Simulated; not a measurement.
# Ba2I2F2Pr2Pb6, PBE: a self-consistent calculation at fixed positions

Program: an electronic-structure code (development build), plane waves with its own PAW datasets. The cell is a stack of two films. It was generated, and needn't be a real material.

## Input

Lengths are in Å, energies in eV and positions fractional. Keys for the starting density, mixing and convergence are left out.

```yaml
crystal:
  lattice:
    - [4.764933, -0.033628, 0.107849]
    - [-0.033628, 4.654555, 0.019972]
    - [0.414539, 0.076768, 18.475167]
  atoms:
    - { symbol: Ba, position: [0.705951, 0.992042, 0.299262] }
    - { symbol: Ba, position: [0.153812, 0.485921, 0.148548] }
    - { symbol: I, position: [0.711564, 0.011888, 0.068244] }
    - { symbol: I, position: [0.213777, 0.479525, 0.372542] }
    - { symbol: F, position: [0.230345, 0.968878, 0.212551] }
    - { symbol: F, position: [0.731061, 0.516341, 0.175584] }
    - { symbol: Pr, position: [0.732287, 0.813413, 0.661783] }
    - { symbol: Pr, position: [0.707415, 0.769068, 0.91425] }
    - { symbol: Pb, position: [0.666246, 0.328332, 0.497365] }
    - { symbol: Pb, position: [0.621797, 0.379867, 0.779288] }
    - { symbol: Pb, position: [0.109152, 0.836683, 0.520897] }
    - { symbol: Pb, position: [0.234347, 0.799246, 0.778507] }
    - { symbol: Pb, position: [0.125225, 0.330839, 0.61034] }
    - { symbol: Pb, position: [0.14819, 0.360746, 0.88973] }
kpoints:
  mp_grid: { grid: [4, 4, 1], shift: [0.5, 0.0, 0.5] }
magnetization:
  spin_polarized: false
scf:
  occupations: { method: fermi_dirac }
  lower_state_search: "off"
hamiltonian:
  pseudopotentials: { kind: paw }
  xc: pbe
basis:
  ecutwfc: 420
```

## Result

- Free energy: -113855.8920 eV per cell, -8132.5637 eV per atom (its zero depends on the PAW datasets)
- Energy extrapolated to zero smearing: -113855.3844 eV per cell
- Valence electrons: 178
- k-points at the start of the run: 8
- Spin: not polarised

Electrons near each atom are the smooth valence density's integral over a sphere (radii in Å: Ba 1.40, I 1.40, F 0.96, Pr 1.40, Pb 1.40). The spheres may overlap, only waves up to 11 Å⁻¹ are summed, and the values aren't ionic charges.

| Atom | Electrons |
|---|---|
| Ba 1 | 7.31 |
| Ba 2 | 7.56 |
| I 3 | 15.18 |
| I 4 | 15.14 |
| F 5 | 6.68 |
| F 6 | 6.77 |
| Pr 7 | 10.54 |
| Pr 8 | 10.50 |
| Pb 9 | 12.05 |
| Pb 10 | 12.26 |
| Pb 11 | 12.20 |
| Pb 12 | 12.24 |
| Pb 13 | 12.23 |
| Pb 14 | 12.23 |

Long-wave Fourier components of the smooth valence density, as its integral over the cell times exp(-iG·r), in electrons:

| h k l | d, Å | Re | Im |
|---|---|---|---|
| 0 0 1 | 18.460 | -7.04 | 14.5 |
| 0 0 2 | 9.230 | -3.48 | -1.96 |
| 0 0 3 | 6.154 | -22.1 | -0.48 |
| 1 0 0 | 4.761 | 8.53 | 1.34 |
| 1 0 1 | 4.661 | -9.59 | 15.9 |
| 0 1 0 | 4.654 | -11.4 | 1.07 |
| 0 0 4 | 4.615 | -11.1 | -9.10 |
| 1 0 -1 | 4.561 | -8.26 | 17.0 |
| 0 1 1 | 4.522 | 6.77 | 0.24 |
| 0 1 -1 | 4.503 | 15.4 | 10.1 |
| 1 0 2 | 4.311 | 25.2 | 5.12 |
| 0 1 2 | 4.171 | 6.97 | -25.9 |
| 1 0 -2 | 4.155 | -9.09 | 14.9 |
| 0 1 -2 | 4.141 | 3.83 | 10.5 |

This state isn't known to be the ground state.
